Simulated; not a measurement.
# LiIrF6, PBE: a self-consistent calculation at fixed positions

Program: an electronic-structure code (development build), plane waves with its own PAW datasets. The cell is strained, with displaced atoms. It was generated, and needn't be a real material.

## Input

Lengths are in Å, energies in eV and positions fractional. Keys for the starting density, mixing and convergence are left out.

```yaml
crystal:
  lattice:
    - [2.480976, 4.45731, 0.009631]
    - [-2.581953, 4.51561, -0.043017]
    - [-2.50105, 1.507336, 4.496581]
  atoms:
    - { symbol: Li, position: [0.483793, 0.005714, 0.504707] }
    - { symbol: Ir, position: [0.004848, 0.991475, 0.99744] }
    - { symbol: F, position: [0.267788, 0.097352, 0.764329] }
    - { symbol: F, position: [0.644793, 0.465511, 0.760652] }
    - { symbol: F, position: [0.89175, 0.849736, 0.779158] }
    - { symbol: F, position: [0.73708, 0.892143, 0.240017] }
    - { symbol: F, position: [0.361123, 0.531386, 0.23205] }
    - { symbol: F, position: [0.101011, 0.141892, 0.222729] }
kpoints:
  mp_grid: { grid: [4, 5, 4], shift: [0.5, 0.5, 0.0] }
magnetization:
  spin_polarized: false
scf:
  occupations: { method: fermi_dirac }
  lower_state_search: "off"
hamiltonian:
  pseudopotentials: { kind: paw }
  xc: pbe
basis:
  ecutwfc: 420
```

## Result

- Free energy: -16988.5268 eV per cell, -2123.5658 eV per atom (its zero depends on the PAW datasets)
- Energy extrapolated to zero smearing: -16988.3634 eV per cell
- Valence electrons: 62
- k-points at the start of the run: 40
- Spin: not polarised

Electrons near each atom are the smooth valence density's integral over a sphere (radii in Å: Li 1.40, Ir 1.40, F 0.96). The spheres may overlap, only waves up to 11 Å⁻¹ are summed, and the values aren't ionic charges.

| Atom | Electrons |
|---|---|
| Li 1 | 3.39 |
| Ir 2 | 16.80 |
| F 3 | 6.71 |
| F 4 | 6.71 |
| F 5 | 6.71 |
| F 6 | 6.68 |
| F 7 | 6.73 |
| F 8 | 6.70 |

Long-wave Fourier components of the smooth valence density, as the integral over the cell of the density times exp(-iG·r), in electrons:

| h k l | d, Å | Re | Im |
|---|---|---|---|
| 0 0 1 | 4.528 | 14.8 | 0.27 |
| 1 1 0 | 4.268 | 11.3 | -0.10 |
| 0 1 1 | 4.203 | 11.4 | 1.00 |
| 1 0 0 | 4.174 | 10.9 | -0.19 |
| 0 1 0 | 3.761 | 18.6 | 0.93 |
| 1 1 1 | 3.731 | 18.1 | 0.17 |
| 1 0 -1 | 3.649 | 18.5 | -0.33 |
| 1 1 -1 | 2.717 | 6.67 | 0.71 |
| 1 0 1 | 2.699 | 7.24 | -0.41 |
| 0 1 2 | 2.672 | 4.65 | 0.97 |
| 1 2 1 | 2.600 | -1.53 | 0.17 |
| 2 1 0 | 2.549 | -2.72 | -0.21 |
| 1 -1 -1 | 2.531 | -7.27 | 0.18 |
| 0 1 -1 | 2.342 | 6.18 | 0.35 |

This state isn't known to be the ground state.
